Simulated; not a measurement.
# Cd4S4Sc6RhAu2, PBE: a self-consistent calculation at fixed positions

Program: an electronic-structure code (development build), plane waves with its own PAW datasets. The cell is a stack of two films. It was generated, and needn't be a real material.

## Input

Lengths are in Å, energies in eV and positions fractional. Keys for the starting density, mixing and convergence are left out.

```yaml
crystal:
  lattice:
    - [3.924071, -0.004687, -0.01153]
    - [0.008481, -7.074364, -0.027869]
    - [-0.041406, 0.055311, 14.030658]
  atoms:
    - { symbol: Cd, position: [0.299453, 0.660902, 0.082919] }
    - { symbol: Cd, position: [0.765153, 0.656139, 0.348423] }
    - { symbol: Cd, position: [0.782654, 0.145527, 0.173677] }
    - { symbol: Cd, position: [0.325806, 0.145758, 0.434029] }
    - { symbol: S, position: [0.269095, 0.029514, 0.086255] }
    - { symbol: S, position: [0.801967, 0.050415, 0.35285] }
    - { symbol: S, position: [0.817555, 0.51839, 0.17385] }
    - { symbol: S, position: [0.309593, 0.526642, 0.436146] }
    - { symbol: Sc, position: [0.587303, 0.829675, 0.572483] }
    - { symbol: Sc, position: [0.544679, 0.33532, 0.807373] }
    - { symbol: Sc, position: [0.598372, 0.682264, 0.91485] }
    - { symbol: Sc, position: [0.097028, 0.649947, 0.743925] }
    - { symbol: Sc, position: [0.115999, 0.154155, 0.651142] }
    - { symbol: Sc, position: [0.106404, 0.04993, 0.911425] }
    - { symbol: Rh, position: [0.126714, 0.476922, 0.914471] }
    - { symbol: Au, position: [0.600765, 0.468148, 0.615308] }
    - { symbol: Au, position: [0.615678, 0.953679, 0.764167] }
kpoints:
  mp_grid: { grid: [5, 3, 2], shift: [0.5, 0.5, 0.0] }
magnetization:
  spin_polarized: false
scf:
  occupations: { method: fermi_dirac }
  lower_state_search: "off"
hamiltonian:
  pseudopotentials: { kind: paw }
  xc: pbe
basis:
  ecutwfc: 420
```

## Result

- Free energy: -82148.9421 eV per cell, -4832.2907 eV per atom (its zero depends on the PAW datasets)
- Energy extrapolated to zero smearing: -82148.7435 eV per cell
- Valence electrons: 225
- k-points at the start of the run: 16
- Spin: not polarised

Electrons near each atom are the smooth valence density's integral over a sphere (radii in Å: Cd 1.40, S 1.32, Sc 1.40, Rh 1.40, Au 1.40). The spheres may overlap, only waves up to 11 Å⁻¹ are summed, and the values aren't ionic charges.

| Atom | Electrons |
|---|---|
| Cd 1 | 18.87 |
| Cd 2 | 18.75 |
| Cd 3 | 18.77 |
| Cd 4 | 18.92 |
| S 5 | 5.43 |
| S 6 | 5.44 |
| S 7 | 5.30 |
| S 8 | 5.33 |
| Sc 9 | 9.46 |
| Sc 10 | 9.81 |
| Sc 11 | 9.95 |
| Sc 12 | 9.56 |
| Sc 13 | 9.44 |
| Sc 14 | 9.48 |
| Rh 15 | 16.50 |
| Au 16 | 17.89 |
| Au 17 | 18.02 |

Long-wave Fourier components of the smooth valence density, as its integral over the cell times exp(-iG·r), in electrons:

| h k l | d, Å | Re | Im |
|---|---|---|---|
| 0 0 1 | 14.030 | 3.39 | 18.4 |
| 0 1 0 | 7.074 | -9.01 | 5.70 |
| 0 0 2 | 7.015 | -6.10 | 5.55 |
| 0 1 -1 | 6.337 | -6.27 | 15.4 |
| 0 1 1 | 6.297 | -8.69 | 5.95 |
| 0 1 -2 | 5.001 | -8.85 | 5.74 |
| 0 1 2 | 4.962 | -15.6 | 1.76 |
| 0 0 3 | 4.677 | -5.05 | -17.5 |
| 1 0 0 | 3.924 | -21.6 | 6.55 |
| 0 1 -3 | 3.916 | -25.7 | 44.7 |
| 0 1 3 | 3.887 | -10.0 | 2.58 |
| 1 0 -1 | 3.785 | 7.80 | -3.17 |
| 1 0 1 | 3.773 | 28.5 | -28.1 |
| 0 2 0 | 3.537 | 16.8 | -55.7 |

This state isn't known to be the ground state.
